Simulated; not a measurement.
# Y2CuO4, PBE +U: a self-consistent calculation at fixed positions

Program: an electronic-structure code (development build), plane waves with its own PAW datasets. The cell is a known structure type with other elements put in, then strained and with its atoms displaced. It was generated, and needn't be a real material.

## Input

Lengths are in Å, energies in eV and positions fractional. Keys for the starting density, mixing and convergence are left out.

```yaml
crystal:
  lattice:
    - [-0.054405, 3.704185, -0.078866]
    - [3.726388, -0.054405, 0.05835]
    - [1.747492, 1.944507, -5.526773]
  atoms:
    - { symbol: "Y", position: [0.324523, 0.33659, 0.286431] }
    - { symbol: "Y", position: [0.638241, 0.667777, 0.694086] }
    - { symbol: Cu, position: [0.002699, 0.014578, 0.001172] }
    - { symbol: O, position: [0.745894, 0.275373, 0.464582] }
    - { symbol: O, position: [0.253478, 0.705293, 0.510132] }
    - { symbol: O, position: [0.49581, 0.968285, 0.015871] }
    - { symbol: O, position: [0.992183, 0.510711, 0.990941] }
kpoints:
  mp_grid: { grid: [5, 5, 3], shift: [0.0, 0.0, 0.0] }
magnetization:
  spin_polarized: true
scf:
  occupations: { method: tetrahedron }
hamiltonian:
  pseudopotentials: { kind: paw }
  xc: pbe
  hubbard:
    projectors: all-electron-ortho-atomic
    sites: [{ species: Cu, l: d, u_eff: 2.73 }]
basis:
  ecutwfc: 420
```

## Result

- Free energy: -16598.7964 eV per cell, -2371.2566 eV per atom (its zero depends on the PAW datasets)
- Valence electrons: 65
- k-points at the start of the run: 38
- Spin: collinear, with every site's spin moment under 0.01 μB

Electrons near each atom are the smooth valence density's integral over a sphere (radii in Å: Y 1.40, Cu 1.40, O 0.95). The spheres may overlap, only waves up to 11 Å⁻¹ are summed, and the values aren't ionic charges.

| Atom | Electrons |
|---|---|
| Y 1 | 9.41 |
| Y 2 | 9.29 |
| Cu 3 | 19.81 |
| O 4 | 5.85 |
| O 5 | 5.84 |
| O 6 | 5.78 |
| O 7 | 5.77 |

Eigenvalues of the Hubbard occupation matrices (spin up; spin down):

- Cu 3 3d: 0.77 0.96 0.99 0.99 0.99; 0.77 0.96 0.99 0.99 0.99

Long-wave Fourier components of the smooth valence density, as its integral over the cell times exp(-iG·r), in electrons:

| h k l | d, Å | Re | Im |
|---|---|---|---|
| 0 0 1 | 5.511 | 12.4 | -1.57 |
| 0 1 0 | 3.561 | 6.68 | -0.15 |
| 1 0 1 | 3.554 | 9.14 | -0.76 |
| 0 1 1 | 3.495 | 7.49 | -1.29 |
| 1 0 0 | 3.464 | 8.31 | -0.98 |
| 0 0 2 | 2.755 | 22.5 | -0.23 |
| 1 0 2 | 2.664 | 19.4 | 2.55 |
| 1 -1 0 | 2.663 | 6.33 | 2.95 |
| 0 1 -1 | 2.656 | 25.4 | -0.14 |
| 1 1 1 | 2.588 | 5.77 | -1.99 |
| 0 1 2 | 2.576 | 21.7 | -0.63 |
| 1 0 -1 | 2.554 | 20.7 | -0.15 |
| 1 -1 1 | 2.448 | 10.1 | 0.86 |
| 1 1 2 | 2.350 | 11.7 | -0.61 |

This state isn't known to be the ground state.
